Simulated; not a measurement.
# YSi2, a composed functional: a self-consistent calculation at fixed positions

Program: an electronic-structure code (development build), plane waves with its own PAW datasets. The cell is strained, with displaced atoms. It was generated, and needn't be a real material.

## Input

Lengths are in Å, energies in eV and positions fractional. Keys for the starting density, mixing and convergence are left out.

```yaml
crystal:
  lattice:
    - [3.838587, 0.06663, -0.022076]
    - [-1.86159, 3.237632, 0.082016]
    - [-0.023862, 0.088592, 4.215029]
  atoms:
    - { symbol: "Y", position: [0.015469, 0.004089, 0.999692] }
    - { symbol: Si, position: [0.348077, 0.670112, 0.491271] }
    - { symbol: Si, position: [0.687589, 0.369152, 0.506289] }
kpoints:
  mp_grid: { grid: [3, 4, 3], shift: [0, 0, 0] }
magnetization:
  spin_polarized: false
scf:
  occupations: { method: fermi_dirac, width: 0.018 }
hamiltonian:
  pseudopotentials: { kind: paw }
  xc:
    exchange: pbe
    correlation: pbe
    exx: [{ coeff: 0.329, omega: 0.612 }, { coeff: 0.069 }]
basis:
  ecutwfc: 420
```

## Result

The hybrid ran on the mesh above. Its free energy and density were then corrected to a 5×6×4 mesh, by adding the change that a PBE run showed between the two meshes.

- Free energy: -5125.6566 eV per cell, -1708.5522 eV per atom (its zero depends on the PAW datasets)
- Valence electrons: 19
- k-points at the start of the run: 19
- Spin: not polarised

Electrons near each atom are the smooth valence density's integral over a sphere (radii in Å: Y 1.40, Si 1.40). The spheres may overlap, only waves up to 11 Å⁻¹ are summed, and the values aren't ionic charges.

| Atom | Electrons |
|---|---|
| Y 1 | 8.97 |
| Si 2 | 4.01 |
| Si 3 | 4.01 |

Long-wave Fourier components of the smooth valence density, as its integral over the cell times exp(-iG·r), in electrons:

| h k l | d, Å | Re | Im |
|---|---|---|---|
| 0 0 1 | 4.212 | 2.93 | -0.02 |
| 1 0 0 | 3.361 | 4.49 | -0.41 |
| 0 1 0 | 3.267 | 4.12 | 0.06 |
| 1 -1 0 | 3.259 | 4.58 | -0.43 |
| 1 0 1 | 2.641 | 5.04 | -0.49 |
| 0 1 1 | 2.637 | 5.35 | -0.21 |
| 1 -1 -1 | 2.618 | 4.85 | -0.32 |
| 1 0 -1 | 2.613 | 5.05 | -0.52 |
| 1 -1 1 | 2.538 | 4.66 | -0.28 |
| 0 1 -1 | 2.529 | 4.78 | -0.20 |
| 0 0 2 | 2.106 | 3.32 | 0.02 |
| 1 1 0 | 1.924 | 2.50 | -0.30 |
| 2 -1 0 | 1.918 | 2.44 | -0.42 |
| 1 -2 0 | 1.866 | 2.21 | -0.14 |

This state isn't known to be the ground state.
